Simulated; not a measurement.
# Zn2Cr4S8, a composed functional: a self-consistent calculation at fixed positions

Program: an electronic-structure code (development build), plane waves with its own PAW datasets. The cell matches entry 9012048 of the Crystallography Open Database, at 1.010 times its volume per atom.

## Input

Lengths are in Å, energies in eV and positions fractional. Keys for the starting density, mixing and convergence are left out.

```yaml
crystal:
  lattice:
    - [0.0, 5.00927123, 5.00927123]
    - [5.00927123, 0.0, 5.00927123]
    - [5.00927123, 5.00927123, 0.0]
  atoms:
    - { symbol: Zn, position: [0.0, 0.0, 0.0] }
    - { symbol: Zn, position: [0.25, 0.25, 0.25] }
    - { symbol: Cr, position: [0.625, 0.625, 0.625] }
    - { symbol: Cr, position: [0.125, 0.625, 0.625] }
    - { symbol: Cr, position: [0.625, 0.625, 0.125] }
    - { symbol: Cr, position: [0.625, 0.125, 0.625] }
    - { symbol: S, position: [0.3842, 0.3842, 0.3842] }
    - { symbol: S, position: [0.4026, 0.8658, 0.8658] }
    - { symbol: S, position: [0.3842, 0.3842, 0.8474] }
    - { symbol: S, position: [0.8658, 0.4026, 0.8658] }
    - { symbol: S, position: [0.8474, 0.3842, 0.3842] }
    - { symbol: S, position: [0.8658, 0.8658, 0.8658] }
    - { symbol: S, position: [0.3842, 0.8474, 0.3842] }
    - { symbol: S, position: [0.8658, 0.8658, 0.4026] }
kpoints:
  mp_grid: { grid: [3, 3, 3], shift: [0.0, 0.0, 0.0] }
magnetization:
  spin_polarized: false
scf:
  occupations: { method: fermi_dirac }
  lower_state_search: "off"
hamiltonian:
  pseudopotentials: { kind: paw }
  xc: { exchange: r2scan, correlation: pbe }
basis:
  ecutwfc: 500
```

## Result

- Free energy: -27433.8158 eV per cell, -1959.5583 eV per atom (its zero depends on the PAW datasets)
- Energy extrapolated to zero smearing: -27433.5525 eV per cell
- Valence electrons: 128
- k-points at the start of the run: 4
- Spin: not polarised

Electrons near each atom are the smooth valence density's integral over a sphere (radii in Å: Zn 1.40, Cr 1.40, S 1.32). The spheres may overlap, only waves up to 11 Å⁻¹ are summed, and the values aren't ionic charges.

| Atom | Electrons |
|---|---|
| Zn 1 | 11.46 |
| Zn 2 | 11.46 |
| Cr 3 | 13.34 |
| Cr 4 | 13.34 |
| Cr 5 | 13.34 |
| Cr 6 | 13.34 |
| S 7 | 5.47 |
| S 8 | 5.47 |
| S 9 | 5.47 |
| S 10 | 5.47 |
| S 11 | 5.47 |
| S 12 | 5.47 |
| S 13 | 5.47 |
| S 14 | 5.47 |

Long-wave Fourier components of the smooth valence density, as its integral over the cell times exp(-iG·r), in electrons:

| h k l | d, Å | Re | Im |
|---|---|---|---|
| 0 0 1 | 5.784 | -9.09 | 9.09 |
| 0 1 0 | 5.784 | -9.09 | 9.09 |
| 1 0 0 | 5.784 | -9.09 | 9.09 |
| 1 1 1 | 5.784 | -9.09 | -9.09 |
| 0 1 -1 | 3.542 | 18.5 | 0.00 |
| 1 0 -1 | 3.542 | 18.5 | 0.00 |
| 1 1 2 | 3.542 | 18.5 | 0.00 |
| 1 2 1 | 3.542 | 18.5 | 0.00 |
| 1 -1 0 | 3.542 | 18.5 | 0.00 |
| 2 1 1 | 3.542 | 18.5 | 0.00 |
| 0 1 2 | 3.021 | 21.2 | 21.2 |
| 0 2 1 | 3.021 | 21.2 | 21.2 |
| 1 0 2 | 3.021 | 21.2 | 21.2 |
| 1 1 -1 | 3.021 | 21.2 | -21.2 |

This state isn't known to be the ground state.
